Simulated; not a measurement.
# HgMoAlAsO4, r2SCAN +U: a self-consistent calculation at fixed positions

Program: an electronic-structure code (development build), plane waves with its own PAW datasets. The cell is a stack of two films. It was generated, and needn't be a real material.

## Input

Lengths are in Å, energies in eV and positions fractional. Keys for the starting density, mixing and convergence are left out.

```yaml
crystal:
  lattice:
    - [4.233312, -0.050752, -0.018888]
    - [2.022145, 3.66856, -0.004341]
    - [-0.034922, 0.010337, 8.016064]
  atoms:
    - { symbol: Hg, position: [0.863908, 0.483859, 0.214415] }
    - { symbol: Mo, position: [0.191275, 0.824334, 0.07576] }
    - { symbol: Al, position: [0.785075, 0.841498, 0.653187] }
    - { symbol: As, position: [0.44222, 0.521628, 0.500572] }
    - { symbol: O, position: [0.520402, 0.118731, 0.85965] }
    - { symbol: O, position: [0.17998, 0.796103, 0.747385] }
    - { symbol: O, position: [0.911214, 0.415579, 0.587973] }
    - { symbol: O, position: [0.5247, 0.062918, 0.416606] }
kpoints:
  mp_grid: { grid: [5, 5, 3], shift: [0.5, 0.0, 0.0] }
magnetization:
  spin_polarized: true
scf:
  occupations: { method: fermi_dirac }
hamiltonian:
  pseudopotentials: { kind: paw }
  xc: r2scan
  hubbard:
    projectors: all-electron-ortho-atomic
    sites: [{ species: Mo, l: d, u_eff: 1.74 }]
basis:
  ecutwfc: 500
```

## Result

- Free energy: -26465.9806 eV per cell, -3308.2476 eV per atom (its zero depends on the PAW datasets)
- Energy extrapolated to zero smearing: -26465.9648 eV per cell
- Valence electrons: 76
- k-points at the start of the run: 38
- Spin: collinear
- Total spin moment of the cell: about 4.0 μB

Electrons near each atom are the smooth valence density's integral over a sphere (radii in Å: Hg 1.40, Mo 1.40, Al 1.40, As 1.40, O 0.95). The spheres may overlap, only waves up to 11 Å⁻¹ are summed, and the values aren't ionic charges. The spin moments are the program's own, from other spheres that don't overlap.

| Atom | Electrons | Spin moment, μB |
|---|---|---|
| Hg 1 | 18.71 | 0.10 |
| Mo 2 | 12.26 | 3.22 |
| Al 3 | 3.61 | 0.00 |
| As 4 | 14.22 | 0.02 |
| O 5 | 5.39 | -0.65 |
| O 6 | 5.62 | -0.06 |
| O 7 | 5.75 | 0.02 |
| O 8 | 5.62 | 0.05 |

Eigenvalues of the Hubbard occupation matrices (spin up; spin down):

- Mo 2 4d: 0.84 0.87 0.94 0.98 0.98; 0.03 0.03 0.06 0.09 0.11

Long-wave Fourier components of the smooth valence density, as its integral over the cell times exp(-iG·r), in electrons:

| h k l | d, Å | Re | Im |
|---|---|---|---|
| 0 0 1 | 8.016 | -6.18 | -11.4 |
| 0 0 2 | 4.008 | 1.77 | -10.7 |
| 1 0 0 | 3.732 | -0.73 | -1.37 |
| 0 1 0 | 3.692 | -15.4 | 6.03 |
| 1 1 0 | 3.613 | 6.21 | -6.82 |
| 1 0 -1 | 3.395 | 3.31 | 3.49 |
| 1 0 1 | 3.372 | 20.8 | -10.7 |
| 0 1 1 | 3.357 | 12.5 | 17.4 |
| 0 1 -1 | 3.351 | 12.5 | -5.14 |
| 1 1 -1 | 3.301 | 10.6 | -8.61 |
| 1 1 1 | 3.286 | -12.4 | 4.57 |
| 1 0 -2 | 2.743 | -15.0 | 6.48 |
| 1 0 2 | 2.719 | -16.0 | -26.3 |
| 0 1 2 | 2.719 | 8.58 | 12.5 |

This state isn't known to be the ground state.
